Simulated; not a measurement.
# PrV, PBE: a self-consistent calculation at fixed positions

Program: an electronic-structure code (development build), plane waves with its own PAW datasets. The cell is a known structure type with other elements put in, at an estimated volume. It was generated, and needn't be a real material.

## Input

Lengths are in Å, energies in eV and positions fractional. Keys for the starting density, mixing and convergence are left out.

```yaml
crystal:
  lattice:
    - [3.84062602, 0.0, 0.0]
    - [0.0, 3.84062602, 0.0]
    - [0.0, 0.0, 3.84062602]
  atoms:
    - { symbol: Pr, position: [0.5, 0.5, 0.5] }
    - { symbol: V, position: [0.0, 0.0, 0.0] }
kpoints:
  mp_grid: { grid: [5, 5, 5], shift: [0.5, 0.5, 0.5] }
magnetization:
  spin_polarized: true
scf:
  occupations: { method: fermi_dirac }
hamiltonian:
  pseudopotentials: { kind: paw }
  xc: pbe
basis:
  ecutwfc: 420
```

## Result

- Free energy: -9845.7866 eV per cell, -4922.8933 eV per atom (its zero depends on the PAW datasets)
- Energy extrapolated to zero smearing: -9845.6756 eV per cell
- Valence electrons: 26
- k-points at the start of the run: 63 (the crystal's symmetry wasn't imposed)
- Spin: collinear
- Total spin moment of the cell: about 5.3 μB

Electrons near each atom are the smooth valence density's integral over a sphere (radii in Å: Pr 1.40, V 1.40). The spheres may overlap, only waves up to 11 Å⁻¹ are summed, and the values aren't ionic charges. The spin moments are the program's own, from other spheres that don't overlap.

| Atom | Electrons | Spin moment, μB |
|---|---|---|
| Pr 1 | 10.43 | 2.23 |
| V 2 | 11.74 | 2.57 |

Long-wave Fourier components of the smooth valence density, as its integral over the cell times exp(-iG·r), in electrons:

| h k l | d, Å | Re | Im |
|---|---|---|---|
| 0 0 1 | 3.841 | 2.20 | 0.00 |
| 0 1 0 | 3.841 | 2.20 | 0.00 |
| 1 0 0 | 3.841 | 2.20 | 0.00 |
| 0 1 1 | 2.716 | 12.5 | 0.00 |
| 0 1 -1 | 2.716 | 12.5 | 0.00 |
| 1 0 1 | 2.716 | 12.5 | 0.00 |
| 1 0 -1 | 2.716 | 12.5 | 0.00 |
| 1 1 0 | 2.716 | 12.5 | 0.00 |
| 1 -1 0 | 2.716 | 12.5 | 0.00 |
| 1 1 1 | 2.217 | 3.11 | 0.00 |
| 1 1 -1 | 2.217 | 3.11 | 0.00 |
| 1 -1 1 | 2.217 | 3.11 | 0.00 |
| 1 -1 -1 | 2.217 | 3.10 | 0.00 |
| 0 0 2 | 1.920 | 7.70 | 0.00 |

This state isn't known to be the ground state. An open f shell has many self-consistent states, and a run often ends in a higher one.
